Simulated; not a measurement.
# Na, PBE: a self-consistent calculation at fixed positions

Program: an electronic-structure code (development build), plane waves with its own PAW datasets. The system is an isolated atom, molecule or cluster in a periodic box.

## Input

Lengths are in Å, energies in eV and positions fractional. Keys for the starting density, mixing and convergence are left out.

```yaml
crystal:
  lattice:
    - [5.327583, 0.0, 0.0]
    - [0.0, 6.695457, 0.0]
    - [0.0, 0.0, 7.142354]
  atoms:
    - { symbol: Na, position: [0.807045, 0.87574, 0.829119] }
kpoints:
  mp_grid: { grid: [1, 1, 1], shift: [0.0, 0.0, 0.0] }
magnetization:
  spin_polarized: false
scf:
  occupations: { method: fermi_dirac }
  lower_state_search: "off"
hamiltonian:
  pseudopotentials: { kind: paw }
  xc: pbe
basis:
  ecutwfc: 420
```

## Result

- Free energy: -1485.9503 eV per cell, -1485.9503 eV per atom (its zero depends on the PAW datasets)
- Energy extrapolated to zero smearing: -1485.8810 eV per cell
- Valence electrons: 9
- k-points at the start of the run: 1
- Spin: not polarised

Electrons near each atom are the smooth valence density's integral over a sphere (radii in Å: Na 1.40). The spheres may overlap, only waves up to 11 Å⁻¹ are summed, and the values aren't ionic charges.

| Atom | Electrons |
|---|---|
| Na 1 | 8.11 |

Long-wave Fourier components of the smooth valence density, as its integral over the cell times exp(-iG·r), in electrons:

| h k l | d, Å | Re | Im |
|---|---|---|---|
| 0 0 1 | 7.142 | 3.89 | 7.17 |
| 0 1 0 | 6.696 | 5.72 | 5.67 |
| 1 0 0 | 5.328 | 2.69 | 7.19 |
| 0 1 1 | 4.885 | -2.13 | 7.32 |
| 0 1 -1 | 4.885 | 7.30 | -2.20 |
| 1 0 1 | 4.270 | -4.82 | 5.55 |
| 1 0 -1 | 4.270 | 7.28 | 1.02 |
| 1 1 0 | 4.169 | -3.00 | 6.67 |
| 1 -1 0 | 4.169 | 6.64 | 3.06 |
| 1 1 1 | 3.600 | -7.04 | 0.53 |
| 1 1 -1 | 3.600 | 4.28 | 5.61 |
| 1 -1 1 | 3.600 | 0.46 | 7.04 |
| 1 -1 -1 | 3.600 | 5.65 | -4.22 |
| 0 0 2 | 3.571 | -3.86 | 5.94 |

This state isn't known to be the ground state.
